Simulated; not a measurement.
# Os4As8, r2SCAN: a self-consistent calculation at fixed positions

Program: an electronic-structure code (development build), plane waves with its own PAW datasets. The cell is a slab in vacuum. It was generated, and needn't be a real material.

## Input

Lengths are in Å, energies in eV and positions fractional. Keys for the starting density, mixing and convergence are left out.

```yaml
crystal:
  lattice:
    - [5.975275, 0.0, 0.0]
    - [0.172367, -5.215316, 0.0]
    - [0.0, 0.0, 21.75295927]
  atoms:
    - { symbol: Os, position: [0.019901, 0.003134, 0.46990686] }
    - { symbol: Os, position: [0.077703, 0.012461, 0.60202104] }
    - { symbol: Os, position: [0.512801, 0.468202, 0.39075143] }
    - { symbol: Os, position: [0.541328, 0.474684, 0.5343105] }
    - { symbol: As, position: [0.382821, 0.143904, 0.46750651] }
    - { symbol: As, position: [0.402852, 0.177886, 0.60845494] }
    - { symbol: As, position: [0.650087, 0.808895, 0.4606832] }
    - { symbol: As, position: [0.66692, 0.839702, 0.60924857] }
    - { symbol: As, position: [0.122228, 0.680267, 0.39535587] }
    - { symbol: As, position: [0.122902, 0.660949, 0.52924967] }
    - { symbol: As, position: [0.895665, 0.316896, 0.39868068] }
    - { symbol: As, position: [0.919987, 0.313181, 0.54101932] }
kpoints:
  mp_grid: { grid: [3, 4, 1], shift: [0.5, 0.0, 0.0] }
magnetization:
  spin_polarized: false
scf:
  occupations: { method: gaussian, width: 0.0131 }
  lower_state_search: "off"
hamiltonian:
  pseudopotentials: { kind: paw }
  xc: r2scan
efield:
  axis: 3
  dipole_correction: true
basis:
  ecutwfc: 500
```

## Result

- Free energy: -84499.6222 eV per cell, -7041.6352 eV per atom (its zero depends on the PAW datasets)
- Energy extrapolated to zero smearing: -84499.6222 eV per cell
- Valence electrons: 184
- k-points at the start of the run: 7
- Spin: not polarised

Electrons near each atom are the smooth valence density's integral over a sphere (radii in Å: Os 1.40, As 1.40). The spheres may overlap, only waves up to 11 Å⁻¹ are summed, and the values aren't ionic charges.

| Atom | Electrons |
|---|---|
| Os 1 | 15.62 |
| Os 2 | 15.24 |
| Os 3 | 14.79 |
| Os 4 | 15.09 |
| As 5 | 14.57 |
| As 6 | 14.69 |
| As 7 | 14.45 |
| As 8 | 14.05 |
| As 9 | 14.25 |
| As 10 | 14.70 |
| As 11 | 14.38 |
| As 12 | 15.01 |

Long-wave Fourier components of the smooth valence density, as the integral over the cell of the density times exp(-iG·r), in electrons:

| h k l | d, Å | Re | Im |
|---|---|---|---|
| 0 0 1 | 21.753 | -161 | 0.57 |
| 0 0 2 | 10.877 | 101 | -0.66 |
| 0 0 3 | 7.251 | -32.4 | 0.12 |
| 1 0 0 | 5.972 | 4.93 | -1.72 |
| 1 0 1 | 5.759 | -4.43 | -2.62 |
| 1 0 -1 | 5.759 | -6.32 | 5.69 |
| 0 0 4 | 5.438 | -18.6 | 0.73 |
| 1 0 2 | 5.235 | 4.45 | 4.27 |
| 1 0 -2 | 5.235 | 7.80 | -6.49 |
| 0 1 0 | 5.215 | 2.98 | -5.88 |
| 0 1 1 | 5.072 | -0.81 | 24.5 |
| 0 1 -1 | 5.072 | -4.51 | -14.6 |
| 0 1 2 | 4.703 | -1.65 | -28.5 |
| 0 1 -2 | 4.703 | 5.30 | 23.6 |

This state isn't known to be the ground state.
